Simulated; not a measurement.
# RbBr, a composed functional: a self-consistent calculation at fixed positions

Program: an electronic-structure code (development build), plane waves with its own PAW datasets. The cell is a known structure type with other elements put in, at an estimated volume. It was generated, and needn't be a real material.

## Input

Lengths are in Å, energies in eV and positions fractional. Keys for the starting density, mixing and convergence are left out.

```yaml
crystal:
  lattice:
    - [0.0, 3.533078, 3.533078]
    - [3.533078, 0.0, 3.533078]
    - [3.533078, 3.533078, 0.0]
  atoms:
    - { symbol: Rb, position: [0.0, 0.0, 0.0] }
    - { symbol: Br, position: [0.5, 0.5, 0.5] }
kpoints:
  mp_grid: { grid: [3, 3, 3], shift: [0, 0, 0] }
magnetization:
  spin_polarized: false
scf:
  occupations: { method: fermi_dirac }
hamiltonian:
  pseudopotentials: { kind: paw }
  xc:
    exchange: pbe
    correlation: pbe
    exx: { coeff: 0.455, omega: 0.26 }
basis:
  ecutwfc: 420
```

## Result

The hybrid ran on the mesh above. Its free energy and density were then corrected to a 5×5×5 mesh, by adding the change that a PBE run showed between the two meshes.

- Free energy: -6062.2285 eV per cell, -3031.1142 eV per atom (its zero depends on the PAW datasets)
- Valence electrons: 16
- k-points at the start of the run: 4
- Spin: not polarised

Electrons near each atom are the smooth valence density's integral over a sphere (radii in Å: Rb 1.40, Br 1.40). The spheres may overlap, only waves up to 11 Å⁻¹ are summed, and the values aren't ionic charges.

| Atom | Electrons |
|---|---|
| Rb 1 | 7.45 |
| Br 2 | 6.12 |

Long-wave Fourier components of the smooth valence density, as its integral over the cell times exp(-iG·r), in electrons:

| h k l | d, Å | Re | Im |
|---|---|---|---|
| 0 0 1 | 4.080 | 1.16 | 0.00 |
| 0 1 0 | 4.080 | 1.16 | 0.00 |
| 1 0 0 | 4.080 | 1.16 | 0.00 |
| 1 1 1 | 4.080 | 1.16 | 0.00 |
| 0 1 1 | 3.533 | 8.82 | 0.00 |
| 1 0 1 | 3.533 | 8.82 | 0.00 |
| 1 1 0 | 3.533 | 8.82 | 0.00 |
| 0 1 -1 | 2.498 | 4.97 | 0.00 |
| 1 0 -1 | 2.498 | 4.97 | 0.00 |
| 1 1 2 | 2.498 | 4.97 | 0.00 |
| 1 2 1 | 2.498 | 4.97 | 0.00 |
| 1 -1 0 | 2.498 | 4.97 | 0.00 |
| 2 1 1 | 2.498 | 4.97 | 0.00 |
| 0 1 2 | 2.131 | 1.24 | 0.00 |

This state isn't known to be the ground state.
